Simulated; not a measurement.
# STl4, PBE: a self-consistent calculation at fixed positions

Program: an electronic-structure code (development build), plane waves with its own PAW datasets. The cell is a crystal's, with a point defect. It was generated, and needn't be a real material.

## Input

Lengths are in Å, energies in eV and positions fractional. Keys for the starting density, mixing and convergence are left out.

```yaml
crystal:
  lattice:
    - [6.031898, 0.012629, -0.005338]
    - [-3.005012, 5.244617, -0.018359]
    - [-0.006973, -0.031719, 7.941139]
  atoms:
    - { symbol: S, position: [0.71618, 0.371805, 0.768925] }
    - { symbol: Tl, position: [0.032193, 0.032376, 0.993348] }
    - { symbol: Tl, position: [0.066222, 0.021831, 0.505966] }
    - { symbol: Tl, position: [0.684755, 0.348128, 0.209252] }
    - { symbol: Tl, position: [0.335087, 0.691806, 0.777373] }
kpoints:
  mp_grid: { grid: [4, 4, 3], shift: [0.0, 0.5, 0.5] }
magnetization:
  spin_polarized: false
scf:
  occupations: { method: fermi_dirac }
  lower_state_search: "off"
hamiltonian:
  pseudopotentials: { kind: paw }
  xc: pbe
basis:
  ecutwfc: 420
```

## Result

- Free energy: -46677.3759 eV per cell, -9335.4752 eV per atom (its zero depends on the PAW datasets)
- Energy extrapolated to zero smearing: -46677.3212 eV per cell
- Valence electrons: 58
- k-points at the start of the run: 24
- Spin: not polarised

Electrons near each atom are the smooth valence density's integral over a sphere (radii in Å: S 1.32, Tl 1.40). The spheres may overlap, only waves up to 11 Å⁻¹ are summed, and the values aren't ionic charges.

| Atom | Electrons |
|---|---|
| S 1 | 4.98 |
| Tl 2 | 11.12 |
| Tl 3 | 11.10 |
| Tl 4 | 11.11 |
| Tl 5 | 11.11 |

Long-wave Fourier components of the smooth valence density, as its integral over the cell times exp(-iG·r), in electrons:

| h k l | d, Å | Re | Im |
|---|---|---|---|
| 0 0 1 | 7.941 | 5.63 | 6.64 |
| 0 1 0 | 5.251 | 7.27 | -5.73 |
| 1 0 0 | 5.240 | 9.08 | -0.90 |
| 1 -1 0 | 5.221 | 5.73 | -7.51 |
| 0 1 -1 | 4.396 | 10.4 | -1.13 |
| 1 0 -1 | 4.385 | -13.5 | 4.46 |
| 1 -1 1 | 4.367 | -13.4 | -1.27 |
| 0 1 1 | 4.364 | -15.1 | -1.65 |
| 1 0 1 | 4.362 | 11.0 | 1.86 |
| 1 -1 -1 | 4.358 | 9.19 | 4.06 |
| 0 0 2 | 3.970 | -2.36 | -0.34 |
| 0 1 -2 | 3.179 | 27.0 | -2.49 |
| 1 0 -2 | 3.173 | 15.7 | -7.08 |
| 1 -1 2 | 3.164 | 18.7 | 0.35 |

This state isn't known to be the ground state.
